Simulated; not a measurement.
# SnMnF6, PBE: a self-consistent calculation at fixed positions

Program: an electronic-structure code (development build), plane waves with its own PAW datasets. The cell is strained, with displaced atoms. It was generated, and needn't be a real material.

## Input

Lengths are in Å, energies in eV and positions fractional. Keys for the starting density, mixing and convergence are left out.

```yaml
crystal:
  lattice:
    - [2.839848, 4.557855, -0.029244]
    - [-2.783662, 4.525417, -0.089243]
    - [0.033529, -3.08734, 4.90355]
  atoms:
    - { symbol: Sn, position: [0.988022, 0.040666, 0.02872] }
    - { symbol: Mn, position: [0.461083, 0.433073, 0.481517] }
    - { symbol: F, position: [0.398319, 0.793833, 0.277298] }
    - { symbol: F, position: [0.047129, 0.39479, 0.229104] }
    - { symbol: F, position: [0.849993, 0.038962, 0.266642] }
    - { symbol: F, position: [0.560342, 0.168886, 0.735343] }
    - { symbol: F, position: [0.994908, 0.629503, 0.733255] }
    - { symbol: F, position: [0.168545, 0.968269, 0.732914] }
kpoints:
  mp_grid: { grid: [4, 4, 4], shift: [0.5, 0.0, 0.0] }
magnetization:
  spin_polarized: false
scf:
  occupations: { method: cold, width: 0.0354 }
  lower_state_search: "off"
hamiltonian:
  pseudopotentials: { kind: paw }
  xc: pbe
basis:
  ecutwfc: 420
```

## Result

- Free energy: -14767.8943 eV per cell, -1845.9868 eV per atom (its zero depends on the PAW datasets)
- Energy extrapolated to zero smearing: -14767.8944 eV per cell
- Valence electrons: 71
- k-points at the start of the run: 32
- Spin: not polarised

Electrons near each atom are the smooth valence density's integral over a sphere (radii in Å: Sn 1.40, Mn 1.40, F 0.96). The spheres may overlap, only waves up to 11 Å⁻¹ are summed, and the values aren't ionic charges.

| Atom | Electrons |
|---|---|
| Sn 1 | 13.01 |
| Mn 2 | 13.57 |
| F 3 | 6.62 |
| F 4 | 6.82 |
| F 5 | 6.75 |
| F 6 | 6.63 |
| F 7 | 6.66 |
| F 8 | 6.63 |

Long-wave Fourier components of the smooth valence density, as its integral over the cell times exp(-iG·r), in electrons:

| h k l | d, Å | Re | Im |
|---|---|---|---|
| 0 0 1 | 4.862 | -4.84 | -3.13 |
| 1 0 0 | 4.572 | 6.70 | -5.79 |
| 0 1 0 | 4.478 | 6.71 | -6.40 |
| 1 1 -1 | 4.367 | 8.26 | -4.11 |
| 0 1 -1 | 4.042 | 18.4 | -0.69 |
| 1 0 -1 | 4.004 | 19.2 | 5.13 |
| 1 1 0 | 3.811 | 18.2 | 7.19 |
| 1 0 1 | 2.912 | 20.0 | 1.94 |
| 1 1 -2 | 2.879 | 15.3 | 0.91 |
| 0 1 1 | 2.850 | 14.0 | 2.34 |
| 1 -1 0 | 2.811 | 5.85 | 0.90 |
| 2 1 -1 | 2.679 | 1.17 | 4.13 |
| 1 2 -1 | 2.651 | -1.51 | 11.2 |
| 0 1 -2 | 2.522 | -6.20 | -3.22 |

This state isn't known to be the ground state.
